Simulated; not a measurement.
# Dy4Ge4Al2, r2SCAN +U: a self-consistent calculation at fixed positions

Program: an electronic-structure code (development build), plane waves with its own PAW datasets. The cell is strained, with displaced atoms. It was generated, and needn't be a real material.

## Input

Lengths are in Å, energies in eV and positions fractional. Keys for the starting density, mixing and convergence are left out.

```yaml
crystal:
  lattice:
    - [7.190025, -0.043986, 0.085662]
    - [-0.043986, 6.923892, -0.015417]
    - [0.052369, -0.009425, 4.350971]
  atoms:
    - { symbol: Dy, position: [0.203128, 0.700215, 0.517024] }
    - { symbol: Dy, position: [0.318437, 0.148525, 0.426386] }
    - { symbol: Dy, position: [0.825976, 0.330539, 0.540886] }
    - { symbol: Dy, position: [0.704113, 0.791174, 0.499827] }
    - { symbol: Ge, position: [0.623658, 0.135515, 0.966477] }
    - { symbol: Ge, position: [0.806361, 0.623932, 0.984977] }
    - { symbol: Ge, position: [0.349949, 0.886032, 0.017276] }
    - { symbol: Ge, position: [0.112379, 0.358365, 0.988568] }
    - { symbol: Al, position: [0.030942, 0.961707, 0.946349] }
    - { symbol: Al, position: [0.503646, 0.513811, 0.037976] }
kpoints:
  mp_grid: { grid: [3, 3, 4], shift: [0.5, 0.5, 0.0] }
magnetization:
  spin_polarized: false
scf:
  occupations: { method: fermi_dirac }
hamiltonian:
  pseudopotentials: { kind: paw }
  xc: r2scan
  hubbard: { projectors: atomic, sites: [{ species: Dy, l: f, u_eff: 3.22 }] }
basis:
  ecutwfc: 500
```

## Result

- Free energy: -60745.4636 eV per cell, -6074.5464 eV per atom (its zero depends on the PAW datasets)
- Energy extrapolated to zero smearing: -60745.2853 eV per cell
- Valence electrons: 142
- k-points at the start of the run: 19
- Spin: not polarised

Electrons near each atom are the smooth valence density's integral over a sphere (radii in Å: Dy 1.40, Ge 1.40, Al 1.40). The spheres may overlap, only waves up to 11 Å⁻¹ are summed, and the values aren't ionic charges.

| Atom | Electrons |
|---|---|
| Dy 1 | 18.01 |
| Dy 2 | 18.03 |
| Dy 3 | 17.97 |
| Dy 4 | 18.07 |
| Ge 5 | 13.05 |
| Ge 6 | 13.41 |
| Ge 7 | 13.43 |
| Ge 8 | 12.97 |
| Al 9 | 2.07 |
| Al 10 | 2.06 |

Eigenvalues of the Hubbard occupation matrices (for one spin):

- Dy 1 4f: 0.00 0.01 0.84 0.99 0.99 1.00 1.00
- Dy 2 4f: 0.01 0.01 0.81 0.99 0.99 1.00 1.00
- Dy 3 4f: 0.00 0.01 0.81 0.99 0.99 1.00 1.00
- Dy 4 4f: 0.00 0.01 0.82 0.99 0.99 1.00 1.00

Long-wave Fourier components of the smooth valence density, as the integral over the cell of the density times exp(-iG·r), in electrons:

| h k l | d, Å | Re | Im |
|---|---|---|---|
| 1 0 0 | 7.188 | -1.68 | 1.63 |
| 0 1 0 | 6.923 | 1.93 | 2.84 |
| 1 -1 0 | 5.018 | -26.2 | -9.25 |
| 1 1 0 | 4.956 | -27.5 | -15.6 |
| 0 0 1 | 4.350 | -11.9 | 1.87 |
| 1 0 1 | 3.762 | -13.8 | 6.45 |
| 0 1 -1 | 3.690 | 1.50 | -0.26 |
| 1 0 -1 | 3.683 | 7.55 | -4.56 |
| 0 1 1 | 3.676 | -0.76 | -12.5 |
| 2 0 0 | 3.594 | -49.1 | 2.16 |
| 0 2 0 | 3.462 | -35.1 | -2.75 |
| 1 -1 1 | 3.319 | -10.1 | -7.12 |
| 1 1 1 | 3.291 | -11.4 | 7.20 |
| 1 -1 -1 | 3.255 | -0.12 | 9.64 |

This state isn't known to be the ground state. Spin polarisation was switched off, and a magnetic state may lie much lower.
